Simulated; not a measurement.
# LuTl2S4Br, PBE0: a self-consistent calculation at fixed positions

Program: an electronic-structure code (development build), plane waves with its own PAW datasets. The cell is a known structure type with other elements put in, at an estimated volume. It was generated, and needn't be a real material.

## Input

Lengths are in Å, energies in eV and positions fractional. Keys for the starting density, mixing and convergence are left out.

```yaml
crystal:
  lattice:
    - [4.249668, 0.0, 0.0]
    - [0.0, 4.249668, 0.0]
    - [0.0, 0.0, 10.090859]
  atoms:
    - { symbol: Lu, position: [0.0, 0.0, 0.0] }
    - { symbol: Tl, position: [0.5, 0.5, 0.7293] }
    - { symbol: Tl, position: [0.5, 0.5, 0.2707] }
    - { symbol: S, position: [0.5, 0.0, 0.854] }
    - { symbol: S, position: [0.0, 0.5, 0.854] }
    - { symbol: S, position: [0.5, 0.0, 0.146] }
    - { symbol: S, position: [0.0, 0.5, 0.146] }
    - { symbol: Br, position: [0.0, 0.0, 0.5] }
kpoints:
  mp_grid: { grid: [3, 3, 1], shift: [0, 0, 0] }
magnetization:
  spin_polarized: false
scf:
  occupations: { method: fermi_dirac, width: 0.0506 }
hamiltonian:
  pseudopotentials: { kind: paw }
  xc: pbe0
basis:
  ecutwfc: 420
```

## Result

The hybrid ran on the mesh above. Its free energy and density were then corrected to a 4×4×2 mesh, by adding the change that a PBE run showed between the two meshes.

- Free energy: -44015.8978 eV per cell, -5501.9872 eV per atom (its zero depends on the PAW datasets)
- Valence electrons: 82
- k-points at the start of the run: 3
- Spin: not polarised

Electrons near each atom are the smooth valence density's integral over a sphere (radii in Å: Lu 1.40, Tl 1.40, S 1.32, Br 1.40). The spheres may overlap, only waves up to 11 Å⁻¹ are summed, and the values aren't ionic charges.

| Atom | Electrons |
|---|---|
| Lu 1 | 23.25 |
| Tl 2 | 11.41 |
| Tl 3 | 11.41 |
| S 4 | 5.55 |
| S 5 | 5.55 |
| S 6 | 5.55 |
| S 7 | 5.55 |
| Br 8 | 5.99 |

Long-wave Fourier components of the smooth valence density, as its integral over the cell times exp(-iG·r), in electrons:

| h k l | d, Å | Re | Im |
|---|---|---|---|
| 0 0 1 | 10.091 | 27.8 | 0.00 |
| 0 0 2 | 5.045 | 2.56 | 0.00 |
| 0 1 0 | 4.250 | 6.68 | 0.00 |
| 1 0 0 | 4.250 | 6.68 | 0.00 |
| 0 1 1 | 3.917 | 17.6 | 0.00 |
| 0 1 -1 | 3.917 | 17.6 | 0.00 |
| 1 0 1 | 3.917 | 17.6 | 0.00 |
| 1 0 -1 | 3.917 | 17.6 | 0.00 |
| 0 0 3 | 3.364 | 8.98 | 0.00 |
| 0 1 2 | 3.250 | 35.7 | 0.00 |
| 0 1 -2 | 3.250 | 35.7 | 0.00 |
| 1 0 2 | 3.250 | 35.7 | 0.00 |
| 1 0 -2 | 3.250 | 35.7 | 0.00 |
| 1 1 0 | 3.005 | 23.1 | 0.00 |

This state isn't known to be the ground state.
